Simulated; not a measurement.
# VSe6AgP2Mg4Zr2, r2SCAN +U: a self-consistent calculation at fixed positions

Program: an electronic-structure code (development build), plane waves with its own PAW datasets. The cell is a stack of two films. It was generated, and needn't be a real material.

## Input

Lengths are in Å, energies in eV and positions fractional. Keys for the starting density, mixing and convergence are left out.

```yaml
crystal:
  lattice:
    - [5.678903, -0.021568, -0.00464]
    - [2.820738, 4.91501, 0.010754]
    - [-0.009492, 0.030825, 11.595039]
  atoms:
    - { symbol: V, position: [0.702967, 0.466135, 0.316761] }
    - { symbol: Se, position: [0.702955, 0.786407, 0.160437] }
    - { symbol: Se, position: [0.398871, 0.792053, 0.493173] }
    - { symbol: Ag, position: [0.067152, 0.818674, 0.317539] }
    - { symbol: Se, position: [0.021611, 0.186277, 0.160339] }
    - { symbol: Se, position: [0.690365, 0.192933, 0.482996] }
    - { symbol: P, position: [0.385464, 0.117729, 0.219821] }
    - { symbol: P, position: [0.386131, 0.124578, 0.432769] }
    - { symbol: Se, position: [0.026483, 0.465936, 0.490256] }
    - { symbol: Se, position: [0.407701, 0.447816, 0.154408] }
    - { symbol: Mg, position: [0.94902, 0.096704, 0.724367] }
    - { symbol: Mg, position: [0.093801, 0.258495, 0.880539] }
    - { symbol: Mg, position: [0.91941, 0.594766, 0.724864] }
    - { symbol: Mg, position: [0.433699, 0.108214, 0.726523] }
    - { symbol: Zr, position: [0.430002, 0.601815, 0.835143] }
    - { symbol: Zr, position: [0.78162, 0.924622, 0.921929] }
kpoints:
  mp_grid: { grid: [4, 4, 2], shift: [0.0, 0.0, 0.5] }
magnetization:
  spin_polarized: false
scf:
  occupations: { method: gaussian, width: 0.2663 }
  lower_state_search: "off"
hamiltonian:
  pseudopotentials: { kind: paw }
  xc: r2scan
  hubbard: { projectors: atomic, sites: [{ species: V, l: d, u_eff: 6.18 }] }
basis:
  ecutwfc: 500
```

## Result

- Free energy: -60992.4303 eV per cell, -3812.0269 eV per atom (its zero depends on the PAW datasets)
- Energy extrapolated to zero smearing: -60992.2955 eV per cell
- Valence electrons: 202
- k-points at the start of the run: 16
- Spin: not polarised

Electrons near each atom are the smooth valence density's integral over a sphere (radii in Å: V 1.40, Se 1.40, Ag 1.40, P 1.39, Mg 1.40, Zr 1.40). The spheres may overlap, only waves up to 11 Å⁻¹ are summed, and the values aren't ionic charges.

| Atom | Electrons |
|---|---|
| V 1 | 12.22 |
| Se 2 | 15.53 |
| Se 3 | 15.46 |
| Ag 4 | 18.04 |
| Se 5 | 15.48 |
| Se 6 | 15.46 |
| P 7 | 5.86 |
| P 8 | 5.78 |
| Se 9 | 15.33 |
| Se 10 | 15.37 |
| Mg 11 | 9.21 |
| Mg 12 | 9.19 |
| Mg 13 | 9.22 |
| Mg 14 | 9.17 |
| Zr 15 | 9.85 |
| Zr 16 | 9.91 |

Eigenvalues of the Hubbard occupation matrices (for one spin):

- V 1 3d: 0.05 0.20 0.24 0.83 0.93

Long-wave Fourier components of the smooth valence density, as its integral over the cell times exp(-iG·r), in electrons:

| h k l | d, Å | Re | Im |
|---|---|---|---|
| 0 0 1 | 11.595 | -18.8 | -26.6 |
| 0 0 2 | 5.798 | -19.1 | 6.92 |
| 1 0 0 | 4.936 | 10.8 | 8.97 |
| 0 1 0 | 4.926 | -1.57 | -3.01 |
| 1 1 0 | 4.904 | 3.21 | -5.55 |
| 1 0 -1 | 4.548 | -4.04 | 0.16 |
| 0 1 1 | 4.542 | 12.8 | 5.28 |
| 1 0 1 | 4.535 | 3.08 | 1.93 |
| 0 1 -1 | 4.525 | -4.94 | -10.0 |
| 1 1 1 | 4.519 | -6.82 | -12.3 |
| 1 1 -1 | 4.514 | -7.20 | 19.1 |
| 0 0 3 | 3.865 | -54.5 | -14.2 |
| 1 0 -2 | 3.766 | -12.4 | -7.73 |
| 0 1 2 | 3.764 | -10.6 | -3.70 |

This state isn't known to be the ground state.
